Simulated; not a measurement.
# LuS2Rb, LDA: a self-consistent calculation at fixed positions

Program: an electronic-structure code (development build), plane waves with its own PAW datasets. The cell is strained, with displaced atoms. It was generated, and needn't be a real material.

## Input

Lengths are in Å, energies in eV and positions fractional. Keys for the starting density, mixing and convergence are left out.

```yaml
crystal:
  lattice:
    - [2.004682, 3.44729, 0.051086]
    - [-2.011955, 3.451489, -0.061706]
    - [0.217571, -2.311288, 7.578021]
  atoms:
    - { symbol: Lu, position: [0.513339, 0.523898, 0.520158] }
    - { symbol: S, position: [0.201037, 0.282745, 0.702234] }
    - { symbol: S, position: [0.83461, 0.746163, 0.323846] }
    - { symbol: Rb, position: [0.031088, 0.975999, 0.00771] }
kpoints:
  mp_grid: { grid: [5, 5, 3], shift: [0.5, 0.5, 0.0] }
magnetization:
  spin_polarized: false
scf:
  occupations: { method: fermi_dirac }
  lower_state_search: "off"
hamiltonian:
  pseudopotentials: { kind: paw }
  xc: lda
basis:
  ecutwfc: 420
```

## Result

- Free energy: -19410.1697 eV per cell, -4852.5424 eV per atom (its zero depends on the PAW datasets)
- Energy extrapolated to zero smearing: -19410.1697 eV per cell
- Valence electrons: 46
- k-points at the start of the run: 38
- Spin: not polarised

Electrons near each atom are the smooth valence density's integral over a sphere (radii in Å: Lu 1.40, S 1.32, Rb 1.40). The spheres may overlap, only waves up to 11 Å⁻¹ are summed, and the values aren't ionic charges.

| Atom | Electrons |
|---|---|
| Lu 1 | 22.86 |
| S 2 | 5.40 |
| S 3 | 5.34 |
| Rb 4 | 7.48 |

Long-wave Fourier components of the smooth valence density, as its integral over the cell times exp(-iG·r), in electrons:

| h k l | d, Å | Re | Im |
|---|---|---|---|
| 0 0 1 | 7.565 | -19.3 | 2.85 |
| 0 0 2 | 3.783 | 18.6 | -4.45 |
| 1 0 0 | 3.450 | -10.8 | 0.27 |
| 1 1 -1 | 3.412 | -12.9 | 1.93 |
| 0 1 0 | 3.406 | -14.1 | 3.53 |
| 0 1 -1 | 3.367 | 17.3 | 0.57 |
| 1 1 0 | 3.297 | 16.4 | -3.20 |
| 1 0 -1 | 3.271 | 16.4 | 0.28 |
| 1 0 1 | 3.021 | 24.6 | -5.34 |
| 1 1 -2 | 2.951 | 25.8 | 0.36 |
| 0 1 1 | 2.897 | 24.9 | -5.04 |
| 0 1 -2 | 2.827 | -9.09 | -0.49 |
| 1 1 1 | 2.742 | -8.84 | 4.59 |
| 1 0 -2 | 2.694 | -10.8 | -2.99 |

This state isn't known to be the ground state.
